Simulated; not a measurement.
# Pd6, PBE: a self-consistent calculation at fixed positions

Program: an electronic-structure code (development build), plane waves with its own PAW datasets. The cell is a slab in vacuum. It was generated, and needn't be a real material.

## Input

Lengths are in Å, energies in eV and positions fractional. Keys for the starting density, mixing and convergence are left out.

```yaml
crystal:
  lattice:
    - [2.782482, 0.0, 0.0]
    - [-0.146619, 4.517147, 0.0]
    - [0.0, 0.0, 19.588725]
  atoms:
    - { symbol: Pd, position: [0.603485, 0.284366, 0.026233] }
    - { symbol: Pd, position: [0.031545, 0.249218, 0.166865] }
    - { symbol: Pd, position: [0.417655, 0.362215, 0.286912] }
    - { symbol: Pd, position: [0.108957, 0.805823, 0.086345] }
    - { symbol: Pd, position: [0.496681, 0.742039, 0.206776] }
    - { symbol: Pd, position: [0.930852, 0.849329, 0.340168] }
kpoints:
  mp_grid: { grid: [6, 4, 1], shift: [0.0, 0.0, 0.0] }
magnetization:
  spin_polarized: false
scf:
  occupations: { method: fermi_dirac }
  lower_state_search: "off"
hamiltonian:
  pseudopotentials: { kind: paw }
  xc: pbe
basis:
  ecutwfc: 420
```

## Result

- Free energy: -41833.7565 eV per cell, -6972.2928 eV per atom (its zero depends on the PAW datasets)
- Energy extrapolated to zero smearing: -41833.5662 eV per cell
- Valence electrons: 108
- k-points at the start of the run: 14
- Spin: not polarised

Electrons near each atom are the smooth valence density's integral over a sphere (radii in Å: Pd 1.40). The spheres may overlap, only waves up to 11 Å⁻¹ are summed, and the values aren't ionic charges.

| Atom | Electrons |
|---|---|
| Pd 1 | 17.02 |
| Pd 2 | 17.28 |
| Pd 3 | 17.33 |
| Pd 4 | 17.20 |
| Pd 5 | 17.41 |
| Pd 6 | 17.07 |

Long-wave Fourier components of the smooth valence density, as its integral over the cell times exp(-iG·r), in electrons:

| h k l | d, Å | Re | Im |
|---|---|---|---|
| 0 0 1 | 19.589 | 32.8 | -77.0 |
| 0 0 2 | 9.794 | -21.7 | -21.3 |
| 0 0 3 | 6.530 | 11.9 | -2.36 |
| 0 0 4 | 4.897 | 2.35 | -19.0 |
| 0 1 0 | 4.517 | 0.30 | 0.16 |
| 0 1 1 | 4.402 | 3.95 | -8.85 |
| 0 1 -1 | 4.402 | -6.57 | -10.0 |
| 0 1 2 | 4.102 | 1.36 | -6.72 |
| 0 1 -2 | 4.102 | 7.90 | -7.45 |
| 0 0 5 | 3.918 | 0.32 | 0.69 |
| 0 1 3 | 3.715 | 6.21 | -15.6 |
| 0 1 -3 | 3.715 | -6.48 | 7.02 |
| 0 1 4 | 3.320 | -12.2 | -18.1 |
| 0 1 -4 | 3.320 | -16.6 | -14.9 |

This state isn't known to be the ground state.
